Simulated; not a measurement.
# Sr7O8, PBE +U: a self-consistent calculation at fixed positions

Program: an electronic-structure code (development build), plane waves with its own PAW datasets. The cell is a crystal's, with a point defect. It was generated, and needn't be a real material.

## Input

Lengths are in Å, energies in eV and positions fractional. Keys for the starting density, mixing and convergence are left out.

```yaml
crystal:
  lattice:
    - [0.0, 5.2310913, 5.2310913]
    - [5.2310913, 0.0, 5.2310913]
    - [5.2310913, 5.2310913, 0.0]
  atoms:
    - { symbol: Sr, position: [0.0, 0.0, 0.5] }
    - { symbol: Sr, position: [0.0, 0.5, 0.0] }
    - { symbol: Sr, position: [0.0, 0.5, 0.5] }
    - { symbol: Sr, position: [0.5, 0.0, 0.0] }
    - { symbol: Sr, position: [0.5, 0.0, 0.5] }
    - { symbol: Sr, position: [0.5, 0.5, 0.0] }
    - { symbol: Sr, position: [0.5, 0.5, 0.5] }
    - { symbol: O, position: [0.25, 0.25, 0.25] }
    - { symbol: O, position: [0.248814361, 0.248814361, 0.751185639] }
    - { symbol: O, position: [0.248814361, 0.751185639, 0.248814361] }
    - { symbol: O, position: [0.248814361, 0.751185639, 0.751185639] }
    - { symbol: O, position: [0.751185639, 0.248814361, 0.248814361] }
    - { symbol: O, position: [0.751185639, 0.248814361, 0.751185639], spin: 1.0 }
    - { symbol: O, position: [0.751185639, 0.751185639, 0.248814361], spin: 1.0 }
    - { symbol: O, position: [0.75, 0.75, 0.75] }
kpoints:
  mp_grid: { grid: [3, 3, 3], shift: [0.0, 0.0, 0.0] }
magnetization:
  spin_polarized: true
scf:
  occupations: { method: fermi_dirac, width: 0.0388 }
hamiltonian:
  pseudopotentials: { kind: paw }
  xc: pbe
  hubbard:
    projectors: all-electron-ortho-atomic
    sites: [{ species: O, l: p, u_eff: 6.65 }]
basis:
  ecutwfc: 420
```

## Result

- Free energy: -29351.9110 eV per cell, -1956.7941 eV per atom (its zero depends on the PAW datasets)
- Energy extrapolated to zero smearing: -29351.9110 eV per cell
- Valence electrons: 118
- k-points at the start of the run: 8
- Spin: collinear
- Total spin moment of the cell: about 2.0 μB

Electrons near each atom are the smooth valence density's integral over a sphere (radii in Å: Sr 1.40, O 0.95). The spheres may overlap, only waves up to 11 Å⁻¹ are summed, and the values aren't ionic charges. The spin moments are the program's own, from other spheres that don't overlap.

| Atom | Electrons | Spin moment, μB |
|---|---|---|
| Sr 1 | 8.06 | 0.00 |
| Sr 2 | 8.06 | 0.00 |
| Sr 3 | 8.05 | 0.00 |
| Sr 4 | 8.05 | 0.00 |
| Sr 5 | 8.06 | 0.00 |
| Sr 6 | 8.06 | 0.00 |
| Sr 7 | 8.08 | 0.02 |
| O 8 | 5.70 | 0.00 |
| O 9 | 5.65 | 0.02 |
| O 10 | 5.65 | 0.02 |
| O 11 | 5.66 | 0.01 |
| O 12 | 5.66 | 0.01 |
| O 13 | 5.46 | 0.89 |
| O 14 | 5.46 | 0.89 |
| O 15 | 5.70 | 0.00 |

Long-wave Fourier components of the smooth valence density, as its integral over the cell times exp(-iG·r), in electrons:

| h k l | d, Å | Re | Im |
|---|---|---|---|
| 1 1 1 | 6.040 | -7.41 | -0.75 |
| 0 0 1 | 6.040 | -7.41 | 0.00 |
| 0 1 0 | 6.040 | -7.41 | 0.00 |
| 1 0 0 | 6.040 | -7.41 | -0.75 |
| 0 1 1 | 5.231 | -8.05 | 0.00 |
| 1 0 1 | 5.231 | -7.13 | -0.02 |
| 1 1 0 | 5.231 | -7.13 | -0.02 |
| 1 1 2 | 3.699 | -5.81 | -0.02 |
| 1 -1 0 | 3.699 | -5.81 | -0.02 |
| 0 1 -1 | 3.699 | -5.08 | 0.00 |
| 1 0 -1 | 3.699 | -5.81 | -0.02 |
| 1 2 1 | 3.699 | -5.81 | -0.02 |
| 2 1 1 | 3.699 | -5.20 | -0.06 |
| 0 2 1 | 3.155 | -4.94 | 0.00 |

A later search on this cell and these settings reached a lower state, so the state above isn't the ground state.
